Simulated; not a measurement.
# C2H3, a composed functional: a self-consistent calculation at fixed positions

Program: an electronic-structure code (development build), plane waves with its own PAW datasets. The system is an isolated atom, molecule or cluster in a periodic box.

## Input

Lengths are in Å, energies in eV and positions fractional. Keys for the starting density, mixing and convergence are left out.

```yaml
crystal:
  lattice:
    - [10.570371, 0.0, 0.0]
    - [0.0, 11.552476, 0.0]
    - [0.0, 0.0, 10.009954]
  atoms:
    - { symbol: C, position: [0.488785739, 0.444707008, 0.478059842] }
    - { symbol: C, position: [0.497393498, 0.557418864, 0.447931748], spin: 1.0 }
    - { symbol: H, position: [0.568452669, 0.392834309, 0.441451142] }
    - { symbol: H, position: [0.437515451, 0.4133331, 0.558548858] }
    - { symbol: H, position: [0.431547331, 0.607165691, 0.495290756] }
kpoints:
  mp_grid: { grid: [1, 1, 1], shift: [0.0, 0.0, 0.0] }
magnetization:
  spin_polarized: true
scf:
  occupations: { method: fermi_dirac, width: 0.0195 }
hamiltonian:
  pseudopotentials: { kind: paw }
  xc:
    exchange: { pbe: { weight: 1.0, kappa: 1.074, mu: 0.2508 } }
    correlation: pbe
basis:
  ecutwfc: 420
```

## Result

- Free energy: -551.6435 eV per cell, -110.3287 eV per atom (its zero depends on the PAW datasets)
- Energy extrapolated to zero smearing: -551.6435 eV per cell
- Valence electrons: 11
- k-points at the start of the run: 1
- Spin: collinear
- Total spin moment of the cell: about 1.0 μB

Electrons near each atom are the smooth valence density's integral over a sphere (radii in Å: C 1.06, H 0.66). The spheres may overlap, only waves up to 11 Å⁻¹ are summed, and the values aren't ionic charges. The spin moments are the program's own, from other spheres that don't overlap.

| Atom | Electrons | Spin moment, μB |
|---|---|---|
| C 1 | 4.61 | -0.01 |
| C 2 | 4.20 | 0.16 |
| H 3 | 0.86 | 0.02 |
| H 4 | 0.93 | 0.02 |
| H 5 | 0.95 | 0.03 |

Long-wave Fourier components of the smooth valence density, as its integral over the cell times exp(-iG·r), in electrons:

| h k l | d, Å | Re | Im |
|---|---|---|---|
| 0 1 0 | 11.553 | -9.59 | -0.42 |
| 1 0 0 | 10.570 | -10.3 | -0.66 |
| 0 0 1 | 10.010 | -10.1 | -1.84 |
| 1 1 0 | 7.798 | 9.17 | 0.96 |
| 1 -1 0 | 7.798 | 8.79 | 0.20 |
| 0 1 1 | 7.565 | 9.02 | 2.03 |
| 0 1 -1 | 7.565 | 8.58 | -1.21 |
| 1 0 1 | 7.268 | 9.57 | 2.37 |
| 1 0 -1 | 7.268 | 9.31 | -1.11 |
| 1 1 1 | 6.152 | -8.74 | -2.58 |
| 1 1 -1 | 6.152 | -8.12 | 0.74 |
| 1 -1 1 | 6.152 | -7.94 | -1.58 |
| 1 -1 -1 | 6.152 | -8.18 | 1.23 |
| 0 2 0 | 5.776 | 6.10 | 0.69 |

This state isn't known to be the ground state.
